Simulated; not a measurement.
# Pd5Ce, LDA with spin-orbit coupling: a self-consistent calculation at fixed positions

Program: an electronic-structure code (development build), plane waves with its own PAW datasets. The cell is a known structure type with other elements put in, at an estimated volume. It was generated, and needn't be a real material.

## Input

Lengths are in Å, energies in eV and positions fractional. Keys for the starting density, mixing and convergence are left out.

```yaml
crystal:
  lattice:
    - [5.25985286, 0.0, 0.0]
    - [-2.62992694, 4.55516806, 0.0]
    - [0.0, 0.0, 4.31560779]
  atoms:
    - { symbol: Pd, position: [0.3333, 0.6667, 0.0], spin: 1, spin_axis: [0.0, 0.0, 1.0] }
    - { symbol: Pd, position: [0.6666, 0.3333, 0.0], spin: 1, spin_axis: [0.0, 0.0, 1.0] }
    - { symbol: Ce, position: [0.0, 0.0, 0.0], spin: 1, spin_axis: [0.0, 0.0, 1.0] }
    - { symbol: Pd, position: [0.5, 0.0, 0.5], spin: 1, spin_axis: [0.0, 0.0, 1.0] }
    - { symbol: Pd, position: [0.5, 0.5, 0.5], spin: 1, spin_axis: [0.0, 0.0, 1.0] }
    - { symbol: Pd, position: [0.0, 0.5, 0.5], spin: 1, spin_axis: [0.0, 0.0, 1.0] }
kpoints:
  mp_grid: { grid: [4, 4, 4], shift: [0.0, 0.0, 0.5] }
magnetization:
  noncollinear: true
  spin_orbit: true
scf:
  occupations: { method: fermi_dirac }
hamiltonian:
  pseudopotentials: { kind: paw_fr }
  xc: lda
basis:
  ecutwfc: 420
```

## Result

- Free energy: -40639.1757 eV per cell, -6773.1960 eV per atom (its zero depends on the PAW datasets)
- Energy extrapolated to zero smearing: -40639.0205 eV per cell
- Valence electrons: 102
- k-points at the start of the run: 20
- Spin: spinor wavefunctions, with every site's spin moment under 0.01 μB

Electrons near each atom are the smooth valence density's integral over a sphere (radii in Å: Pd 1.40, Ce 1.40). The spheres may overlap, only waves up to 11 Å⁻¹ are summed, and the values aren't ionic charges.

| Atom | Electrons |
|---|---|
| Pd 1 | 17.51 |
| Pd 2 | 17.51 |
| Ce 3 | 9.25 |
| Pd 4 | 17.52 |
| Pd 5 | 17.52 |
| Pd 6 | 17.52 |

Long-wave Fourier components of the smooth valence density, as the integral over the cell of the density times exp(-iG·r), in electrons:

| h k l | d, Å | Re | Im |
|---|---|---|---|
| 0 1 0 | 4.555 | -21.9 | 0.00 |
| 1 0 0 | 4.555 | -22.0 | 0.00 |
| 1 -1 0 | 4.555 | -22.0 | 0.00 |
| 0 0 1 | 4.316 | -7.12 | 0.00 |
| 0 1 1 | 3.133 | 4.88 | 0.00 |
| 0 1 -1 | 3.133 | 4.88 | 0.00 |
| 1 0 1 | 3.133 | 4.87 | 0.00 |
| 1 0 -1 | 3.133 | 4.87 | 0.00 |
| 1 -1 1 | 3.133 | 4.87 | 0.00 |
| 1 -1 -1 | 3.133 | 4.87 | 0.00 |
| 1 1 0 | 2.630 | 13.7 | 0.01 |
| 1 -2 0 | 2.630 | 13.7 | 0.01 |
| 2 -1 0 | 2.630 | 13.7 | 0.01 |
| 0 2 0 | 2.278 | 19.9 | 0.00 |

This state isn't known to be the ground state. An open f shell has many self-consistent states, and a run often ends in a higher one.
